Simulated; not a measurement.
# HgSnTi2S4, r2SCAN: a self-consistent calculation at fixed positions

Program: an electronic-structure code (development build), plane waves with its own PAW datasets. The cell is a known structure type with other elements put in, at an estimated volume. It was generated, and needn't be a real material.

## Input

Lengths are in Å, energies in eV and positions fractional. Keys for the starting density, mixing and convergence are left out.

```yaml
crystal:
  lattice:
    - [0.0, 5.619477, 0.0]
    - [5.619477, 0.0, 0.0]
    - [2.809739, 2.809739, -5.468612]
  atoms:
    - { symbol: Hg, position: [0.0, 0.0, 0.0] }
    - { symbol: Sn, position: [0.5, 0.5, 0.0] }
    - { symbol: Ti, position: [0.25, 0.75, 0.5] }
    - { symbol: Ti, position: [0.75, 0.25, 0.5] }
    - { symbol: S, position: [0.60342, 0.60342, 0.27356] }
    - { symbol: S, position: [0.39658, 0.87698, 0.72644] }
    - { symbol: S, position: [0.12302, 0.12302, 0.27356] }
    - { symbol: S, position: [0.87698, 0.39658, 0.72644] }
kpoints:
  mp_grid: { grid: [4, 4, 4], shift: [0.0, 0.0, 0.5] }
magnetization:
  spin_polarized: false
scf:
  occupations: { method: fermi_dirac, width: 0.0437 }
  lower_state_search: "off"
hamiltonian:
  pseudopotentials: { kind: paw }
  xc: r2scan
basis:
  ecutwfc: 500
```

## Result

- Free energy: -28501.5917 eV per cell, -3562.6990 eV per atom (its zero depends on the PAW datasets)
- Energy extrapolated to zero smearing: -28501.5620 eV per cell
- Valence electrons: 82
- k-points at the start of the run: 11
- Spin: not polarised

Electrons near each atom are the smooth valence density's integral over a sphere (radii in Å: Hg 1.40, Sn 1.40, Ti 1.40, S 1.32). The spheres may overlap, only waves up to 11 Å⁻¹ are summed, and the values aren't ionic charges.

| Atom | Electrons |
|---|---|
| Hg 1 | 18.71 |
| Sn 2 | 12.47 |
| Ti 3 | 11.09 |
| Ti 4 | 11.09 |
| S 5 | 5.59 |
| S 6 | 5.59 |
| S 7 | 5.59 |
| S 8 | 5.59 |

Long-wave Fourier components of the smooth valence density, as its integral over the cell times exp(-iG·r), in electrons:

| h k l | d, Å | Re | Im |
|---|---|---|---|
| 0 0 1 | 5.469 | 5.66 | 0.00 |
| 0 1 0 | 4.998 | 4.82 | 0.00 |
| 0 1 1 | 4.998 | 4.82 | 0.00 |
| 1 0 0 | 4.998 | 4.82 | 0.00 |
| 1 0 1 | 4.998 | 4.82 | 0.00 |
| 1 1 1 | 3.974 | 7.62 | 0.00 |
| 1 -1 0 | 3.974 | 7.62 | 0.00 |
| 1 1 0 | 3.215 | 37.1 | -11.6 |
| 1 1 2 | 3.215 | 37.1 | 11.6 |
| 1 -1 1 | 3.215 | 37.1 | -11.6 |
| 1 -1 -1 | 3.215 | 37.1 | 11.6 |
| 0 1 2 | 3.058 | 5.07 | 0.00 |
| 0 1 -1 | 3.058 | 5.07 | 0.00 |
| 1 0 2 | 3.058 | 5.07 | 0.00 |

This state isn't known to be the ground state.
